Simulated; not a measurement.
# Er2Ni2B6, r2SCAN: a self-consistent calculation at fixed positions

Program: an electronic-structure code (development build), plane waves with its own PAW datasets. The cell is a known structure type with other elements put in, at an estimated volume. It was generated, and needn't be a real material.

## Input

Lengths are in Å, energies in eV and positions fractional. Keys for the starting density, mixing and convergence are left out.

```yaml
crystal:
  lattice:
    - [3.39945161, 0.0, 0.0]
    - [1.69972531, -9.09426162, 0.0]
    - [0.0, 0.0, -3.41343077]
  atoms:
    - { symbol: Er, position: [0.33122, 0.33756, 0.5], spin: 3.0 }
    - { symbol: Er, position: [0.66878, 0.66244, 0.5], spin: 3.0 }
    - { symbol: Ni, position: [0.11061, 0.77878, 0.0], spin: 2.0 }
    - { symbol: Ni, position: [0.88939, 0.22122, 0.0], spin: 2.0 }
    - { symbol: B, position: [0.05585, 0.8883, 0.5], spin: 0.0 }
    - { symbol: B, position: [0.94415, 0.1117, 0.5], spin: 0.0 }
    - { symbol: B, position: [0.21787, 0.56426, 0.0], spin: 0.0 }
    - { symbol: B, position: [0.78213, 0.43574, 0.0], spin: 0.0 }
    - { symbol: B, position: [0.44397, 0.11206, 0.0], spin: 0.0 }
    - { symbol: B, position: [0.55603, 0.88794, 0.0], spin: 0.0 }
kpoints:
  mp_grid: { grid: [5, 2, 5], shift: [0.0, 0.5, 0.5] }
magnetization:
  spin_polarized: true
scf:
  occupations: { method: fermi_dirac }
hamiltonian:
  pseudopotentials: { kind: paw }
  xc: r2scan
basis:
  ecutwfc: 500
```

## Result

- Free energy: -36827.0849 eV per cell, -3682.7085 eV per atom (its zero depends on the PAW datasets)
- Energy extrapolated to zero smearing: -36827.0133 eV per cell
- Valence electrons: 98
- k-points at the start of the run: 25 (the crystal's symmetry wasn't imposed)
- Spin: collinear
- Total spin moment of the cell: about 6.1 μB

Electrons near each atom are the smooth valence density's integral over a sphere (radii in Å: Er 1.40, Ni 1.38, B 1.15). The spheres may overlap, only waves up to 11 Å⁻¹ are summed, and the values aren't ionic charges. The spin moments are the program's own, from other spheres that don't overlap.

| Atom | Electrons | Spin moment, μB |
|---|---|---|
| Er 1 | 20.32 | 2.99 |
| Er 2 | 20.32 | 2.99 |
| Ni 3 | 18.99 | 0.03 |
| Ni 4 | 18.99 | 0.03 |
| B 5 | 2.78 | 0.00 |
| B 6 | 2.78 | 0.00 |
| B 7 | 2.99 | -0.01 |
| B 8 | 2.99 | -0.01 |
| B 9 | 2.78 | 0.00 |
| B 10 | 2.78 | 0.00 |

Long-wave Fourier components of the smooth valence density, as its integral over the cell times exp(-iG·r), in electrons:

| h k l | d, Å | Re | Im |
|---|---|---|---|
| 0 1 0 | 9.094 | -12.2 | 0.00 |
| 0 2 0 | 4.547 | -41.3 | 0.00 |
| 0 0 1 | 3.413 | 1.01 | 0.00 |
| 1 0 0 | 3.342 | 7.69 | 0.00 |
| 1 1 0 | 3.342 | 7.69 | 0.00 |
| 0 1 1 | 3.196 | 18.0 | 0.00 |
| 0 1 -1 | 3.196 | 18.0 | 0.00 |
| 0 3 0 | 3.031 | 11.2 | 0.00 |
| 1 -1 0 | 2.965 | 13.7 | 0.00 |
| 1 2 0 | 2.965 | 13.6 | 0.00 |
| 0 2 1 | 2.730 | -10.4 | 0.00 |
| 0 2 -1 | 2.730 | -10.4 | 0.00 |
| 1 -2 0 | 2.484 | -35.3 | 0.00 |
| 1 3 0 | 2.484 | -35.3 | 0.00 |

This state isn't known to be the ground state. An open f shell has many self-consistent states, and a run often ends in a higher one.
